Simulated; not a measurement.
# Re2Ga2Sn2, a composed functional: a self-consistent calculation at fixed positions

Program: an electronic-structure code (development build), plane waves with its own PAW datasets. The cell is a known structure type with other elements put in, at an estimated volume. It was generated, and needn't be a real material.

## Input

Lengths are in Å, energies in eV and positions fractional. Keys for the starting density, mixing and convergence are left out.

```yaml
crystal:
  lattice:
    - [3.422581, 0.0, 0.0]
    - [0.0, 3.422581, 0.0]
    - [0.0, 0.0, 8.62985]
  atoms:
    - { symbol: Re, position: [0.75, 0.75, 0.73063] }
    - { symbol: Re, position: [0.25, 0.25, 0.26937] }
    - { symbol: Ga, position: [0.25, 0.25, 0.9146] }
    - { symbol: Ga, position: [0.75, 0.75, 0.0854] }
    - { symbol: Sn, position: [0.75, 0.75, 0.4152] }
    - { symbol: Sn, position: [0.25, 0.25, 0.5848] }
kpoints:
  mp_grid: { grid: [4, 4, 1], shift: [0, 0, 0] }
magnetization:
  spin_polarized: false
scf:
  occupations: { method: fermi_dirac }
hamiltonian:
  pseudopotentials: { kind: paw }
  xc: { preset: r2scan0, exx: 0.169 }
basis:
  ecutwfc: 500
```

## Result

The hybrid ran on the mesh above. Its free energy and density were then corrected to a 5×5×2 mesh, by adding the change that an r2SCAN run showed between the two meshes.

- Free energy: -41410.1486 eV per cell, -6901.6914 eV per atom (its zero depends on the PAW datasets)
- Valence electrons: 84
- k-points at the start of the run: 6
- Spin: not polarised

Electrons near each atom are the smooth valence density's integral over a sphere (radii in Å: Re 1.40, Ga 1.40, Sn 1.40). The spheres may overlap, only waves up to 11 Å⁻¹ are summed, and the values aren't ionic charges.

| Atom | Electrons |
|---|---|
| Re 1 | 13.67 |
| Re 2 | 13.67 |
| Ga 3 | 11.94 |
| Ga 4 | 11.94 |
| Sn 5 | 12.74 |
| Sn 6 | 12.74 |

Long-wave Fourier components of the smooth valence density, as its integral over the cell times exp(-iG·r), in electrons:

| h k l | d, Å | Re | Im |
|---|---|---|---|
| 0 0 1 | 8.630 | -4.48 | 0.00 |
| 0 0 2 | 4.315 | -1.21 | 0.00 |
| 0 1 1 | 3.182 | 0.82 | 0.00 |
| 0 1 -1 | 3.182 | -0.82 | 0.00 |
| 1 0 1 | 3.182 | 0.82 | 0.00 |
| 1 0 -1 | 3.182 | -0.82 | 0.00 |
| 0 0 3 | 2.877 | 5.46 | 0.00 |
| 0 1 2 | 2.682 | 5.62 | 0.00 |
| 0 1 -2 | 2.682 | -5.62 | 0.00 |
| 1 0 2 | 2.682 | 5.62 | 0.00 |
| 1 0 -2 | 2.682 | -5.62 | 0.00 |
| 1 1 0 | 2.420 | -41.7 | 0.00 |
| 1 -1 0 | 2.420 | 41.7 | 0.00 |
| 1 1 1 | 2.330 | -0.92 | 0.00 |

This state isn't known to be the ground state.
